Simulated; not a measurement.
# Zr2Br2, r2SCAN: a self-consistent calculation at fixed positions

Program: an electronic-structure code (development build), plane waves with its own PAW datasets. The cell matches entry 4343762 of the Crystallography Open Database, at 1.012 times its volume per atom.

## Input

Lengths are in Å, energies in eV and positions fractional. Keys for the starting density, mixing and convergence are left out.

```yaml
crystal:
  lattice:
    - [3.517033, 0.0, 0.0]
    - [-1.758516, 3.045846, 0.0]
    - [-1.758516, 1.015282, 9.394215]
  atoms:
    - { symbol: Zr, position: [0.2092, 0.7908, 0.6276] }
    - { symbol: Zr, position: [0.7908, 0.2092, 0.3724] }
    - { symbol: Br, position: [0.3917, 0.6083, 0.1751] }
    - { symbol: Br, position: [0.6083, 0.3917, 0.8249] }
kpoints:
  mp_grid: { grid: [6, 6, 2], shift: [0.0, 0.0, 0.0] }
magnetization:
  spin_polarized: false
scf:
  occupations: { method: fermi_dirac, width: 0.0688 }
  lower_state_search: "off"
hamiltonian:
  pseudopotentials: { kind: paw }
  xc: r2scan
basis:
  ecutwfc: 500
```

## Result

- Free energy: -13980.4793 eV per cell, -3495.1198 eV per atom (its zero depends on the PAW datasets)
- Energy extrapolated to zero smearing: -13980.4740 eV per cell
- Valence electrons: 38
- k-points at the start of the run: 26
- Spin: not polarised

Electrons near each atom are the smooth valence density's integral over a sphere (radii in Å: Zr 1.40, Br 1.40). The spheres may overlap, only waves up to 11 Å⁻¹ are summed, and the values aren't ionic charges.

| Atom | Electrons |
|---|---|
| Zr 1 | 9.92 |
| Zr 2 | 9.92 |
| Br 3 | 6.22 |
| Br 4 | 6.22 |

Long-wave Fourier components of the smooth valence density, as its integral over the cell times exp(-iG·r), in electrons:

| h k l | d, Å | Re | Im |
|---|---|---|---|
| 0 0 1 | 9.394 | -9.57 | 0.00 |
| 0 0 2 | 4.697 | -6.01 | 0.00 |
| 0 0 3 | 3.131 | 2.88 | 0.00 |
| 1 -1 -1 | 3.028 | -1.46 | 0.00 |
| 0 1 0 | 3.028 | -1.46 | 0.00 |
| 1 0 0 | 3.028 | -1.46 | 0.00 |
| 1 -1 0 | 2.977 | -8.90 | 0.00 |
| 0 1 1 | 2.977 | -8.90 | 0.00 |
| 1 0 -1 | 2.977 | -8.90 | 0.00 |
| 0 1 -1 | 2.796 | 0.93 | 0.00 |
| 1 0 1 | 2.796 | 0.93 | 0.00 |
| 1 -1 -2 | 2.796 | 0.93 | 0.00 |
| 1 -1 1 | 2.680 | 14.0 | 0.00 |
| 0 1 2 | 2.680 | 14.0 | 0.00 |

This state isn't known to be the ground state.
